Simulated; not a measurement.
# O6BiSb2, r2SCAN: a self-consistent calculation at fixed positions

Program: an electronic-structure code (development build), plane waves with its own PAW datasets. The cell is a known structure type with other elements put in, then strained and with its atoms displaced. It was generated, and needn't be a real material.

## Input

Lengths are in Å, energies in eV and positions fractional. Keys for the starting density, mixing and convergence are left out.

```yaml
crystal:
  lattice:
    - [2.789703, 4.612258, 0.10689]
    - [-2.652406, 4.53299, 0.050116]
    - [0.057616, 0.091992, 5.430713]
  atoms:
    - { symbol: O, position: [0.391492, 0.601568, 0.308136] }
    - { symbol: O, position: [0.011629, 0.366317, 0.279923] }
    - { symbol: O, position: [0.619839, 0.995991, 0.299946] }
    - { symbol: O, position: [0.006511, 0.629251, 0.70769] }
    - { symbol: O, position: [0.63597, 0.383893, 0.712003] }
    - { symbol: O, position: [0.392211, 0.990794, 0.703918] }
    - { symbol: Bi, position: [0.998047, 0.001213, 0.984185] }
    - { symbol: Sb, position: [0.317557, 0.338237, 0.497045] }
    - { symbol: Sb, position: [0.674615, 0.64166, 0.502977] }
kpoints:
  mp_grid: { grid: [4, 4, 4], shift: [0.0, 0.0, 0.0] }
magnetization:
  spin_polarized: false
scf:
  occupations: { method: fermi_dirac }
  lower_state_search: "off"
hamiltonian:
  pseudopotentials: { kind: paw }
  xc: r2scan
basis:
  ecutwfc: 500
```

## Result

- Free energy: -28816.2639 eV per cell, -3201.8071 eV per atom (its zero depends on the PAW datasets)
- Energy extrapolated to zero smearing: -28816.2138 eV per cell
- Valence electrons: 81
- k-points at the start of the run: 36
- Spin: not polarised

Electrons near each atom are the smooth valence density's integral over a sphere (radii in Å: O 0.95, Bi 1.40, Sb 1.40). The spheres may overlap, only waves up to 11 Å⁻¹ are summed, and the values aren't ionic charges.

| Atom | Electrons |
|---|---|
| O 1 | 5.82 |
| O 2 | 5.73 |
| O 3 | 5.72 |
| O 4 | 5.73 |
| O 5 | 5.80 |
| O 6 | 5.75 |
| Bi 7 | 12.38 |
| Sb 8 | 13.85 |
| Sb 9 | 13.92 |

Long-wave Fourier components of the smooth valence density, as its integral over the cell times exp(-iG·r), in electrons:

| h k l | d, Å | Re | Im |
|---|---|---|---|
| 0 0 1 | 5.428 | -21.6 | 1.29 |
| 1 0 0 | 4.735 | -4.12 | 0.26 |
| 0 1 0 | 4.616 | -7.11 | -0.93 |
| 1 1 0 | 4.569 | -4.78 | -1.03 |
| 1 0 1 | 3.632 | 19.0 | 1.50 |
| 1 1 1 | 3.555 | 19.7 | 1.94 |
| 0 1 -1 | 3.517 | 22.5 | -0.95 |
| 0 1 1 | 3.516 | 19.5 | 0.96 |
| 1 0 -1 | 3.508 | 20.3 | -0.48 |
| 1 1 -1 | 3.439 | 18.3 | -0.89 |
| 1 -1 0 | 2.720 | 11.8 | 0.28 |
| 0 0 2 | 2.714 | 1.79 | 1.83 |
| 2 1 0 | 2.691 | 12.5 | 3.15 |
| 1 2 0 | 2.626 | 8.75 | 2.03 |

This state isn't known to be the ground state.
